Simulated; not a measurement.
# BeAl15N16, r2SCAN: a self-consistent calculation at fixed positions

Program: an electronic-structure code (development build), plane waves with its own PAW datasets. The cell is a crystal's, with a point defect. It was generated, and needn't be a real material.

## Input

Lengths are in Å, energies in eV and positions fractional. Keys for the starting density, mixing and convergence are left out.

```yaml
crystal:
  lattice:
    - [-4.37882209, 4.37882209, 4.37882209]
    - [4.37882209, -4.37882209, 4.37882209]
    - [4.37882209, 4.37882209, -4.37882209]
  atoms:
    - { symbol: Be, position: [0.0, 0.0, 0.0] }
    - { symbol: Al, position: [0.0, 0.25, 0.75] }
    - { symbol: Al, position: [0.0, 0.5, 0.5] }
    - { symbol: Al, position: [0.0, 0.75, 0.25] }
    - { symbol: Al, position: [0.25, 0.0, 0.75] }
    - { symbol: Al, position: [0.25, 0.25, 0.5] }
    - { symbol: Al, position: [0.25, 0.5, 0.25] }
    - { symbol: Al, position: [0.25, 0.75, 0.0] }
    - { symbol: Al, position: [0.5, 0.0, 0.5] }
    - { symbol: Al, position: [0.5, 0.25, 0.25] }
    - { symbol: Al, position: [0.5, 0.5, 0.0] }
    - { symbol: Al, position: [0.5, 0.75, 0.75] }
    - { symbol: Al, position: [0.75, 0.0, 0.25] }
    - { symbol: Al, position: [0.75, 0.25, 0.0] }
    - { symbol: Al, position: [0.75, 0.5, 0.75] }
    - { symbol: Al, position: [0.75, 0.75, 0.5] }
    - { symbol: "N", position: [0.25, 0.25, 0.25], spin: 0.25 }
    - { symbol: "N", position: [0.25, 0.5, 0.0] }
    - { symbol: "N", position: [0.25, 0.75, 0.75] }
    - { symbol: "N", position: [0.25, 0.0, 0.5] }
    - { symbol: "N", position: [0.5, 0.25, 0.0] }
    - { symbol: "N", position: [0.5, 0.5, 0.75] }
    - { symbol: "N", position: [0.5, 0.75, 0.5] }
    - { symbol: "N", position: [0.5, 0.0, 0.25] }
    - { symbol: "N", position: [0.75, 0.25, 0.75] }
    - { symbol: "N", position: [0.75, 0.5, 0.5] }
    - { symbol: "N", position: [0.75, 0.75, 0.25] }
    - { symbol: "N", position: [0.75, 0.0, 0.0], spin: 0.25 }
    - { symbol: "N", position: [0.0, 0.25, 0.5] }
    - { symbol: "N", position: [0.0, 0.5, 0.25] }
    - { symbol: "N", position: [0.0, 0.75, 0.0], spin: 0.25 }
    - { symbol: "N", position: [0.0, 0.0, 0.75], spin: 0.25 }
kpoints:
  mp_grid: { grid: [3, 3, 3], shift: [0.5, 0.5, 0.5] }
magnetization:
  spin_polarized: true
scf:
  occupations: { method: fermi_dirac, width: 0.0141 }
hamiltonian:
  pseudopotentials: { kind: paw }
  xc: r2scan
basis:
  ecutwfc: 500
```

## Result

- Free energy: -14404.0741 eV per cell, -450.1273 eV per atom (its zero depends on the PAW datasets)
- Energy extrapolated to zero smearing: -14404.0710 eV per cell
- Valence electrons: 127
- k-points at the start of the run: 4
- Spin: collinear
- Total spin moment of the cell: about 1.0 μB

Electrons near each atom are the smooth valence density's integral over a sphere (radii in Å: Be 1.31, Al 1.40, N 1.02). The spheres may overlap, only waves up to 11 Å⁻¹ are summed, and the values aren't ionic charges. The spin moments are the program's own, from other spheres that don't overlap.

| Atom | Electrons | Spin moment, μB |
|---|---|---|
| Be 1 | 2.37 | 0.01 |
| Al 2 | 3.40 | 0.00 |
| Al 3 | 3.41 | 0.00 |
| Al 4 | 3.40 | 0.00 |
| Al 5 | 3.40 | 0.00 |
| Al 6 | 3.40 | 0.00 |
| Al 7 | 3.40 | 0.00 |
| Al 8 | 3.40 | 0.00 |
| Al 9 | 3.41 | 0.00 |
| Al 10 | 3.40 | 0.00 |
| Al 11 | 3.41 | 0.00 |
| Al 12 | 3.40 | 0.00 |
| Al 13 | 3.40 | 0.00 |
| Al 14 | 3.40 | 0.00 |
| Al 15 | 3.40 | 0.00 |
| Al 16 | 3.40 | 0.00 |
| N 17 | 5.09 | 0.12 |
| N 18 | 5.20 | 0.03 |
| N 19 | 5.20 | 0.03 |
| N 20 | 5.20 | 0.03 |
| N 21 | 5.20 | 0.03 |
| N 22 | 5.20 | 0.03 |
| N 23 | 5.20 | 0.03 |
| N 24 | 5.20 | 0.03 |
| N 25 | 5.20 | 0.03 |
| N 26 | 5.20 | 0.03 |
| N 27 | 5.20 | 0.03 |
| N 28 | 5.09 | 0.12 |
| N 29 | 5.20 | 0.03 |
| N 30 | 5.20 | 0.03 |
| N 31 | 5.09 | 0.12 |
| N 32 | 5.09 | 0.12 |

Long-wave Fourier components of the smooth valence density, as its integral over the cell times exp(-iG·r), in electrons:

| h k l | d, Å | Re | Im |
|---|---|---|---|
| 0 0 1 | 6.193 | -0.52 | 0.00 |
| 0 1 0 | 6.193 | -0.52 | 0.00 |
| 0 1 -1 | 6.193 | -0.52 | 0.00 |
| 1 0 0 | 6.193 | -0.52 | 0.00 |
| 1 0 -1 | 6.193 | -0.52 | 0.00 |
| 1 -1 0 | 6.193 | -0.52 | 0.00 |
| 1 1 -1 | 4.379 | -0.27 | 0.00 |
| 1 -1 1 | 4.379 | -0.27 | 0.00 |
| 1 -1 -1 | 4.379 | -0.27 | 0.00 |
| 0 1 1 | 3.575 | -0.11 | -0.02 |
| 0 1 -2 | 3.575 | -0.11 | -0.02 |
| 1 0 1 | 3.575 | -0.11 | -0.02 |
| 1 0 -2 | 3.575 | -0.11 | -0.02 |
| 1 -2 0 | 3.575 | -0.11 | -0.02 |

This state isn't known to be the ground state.
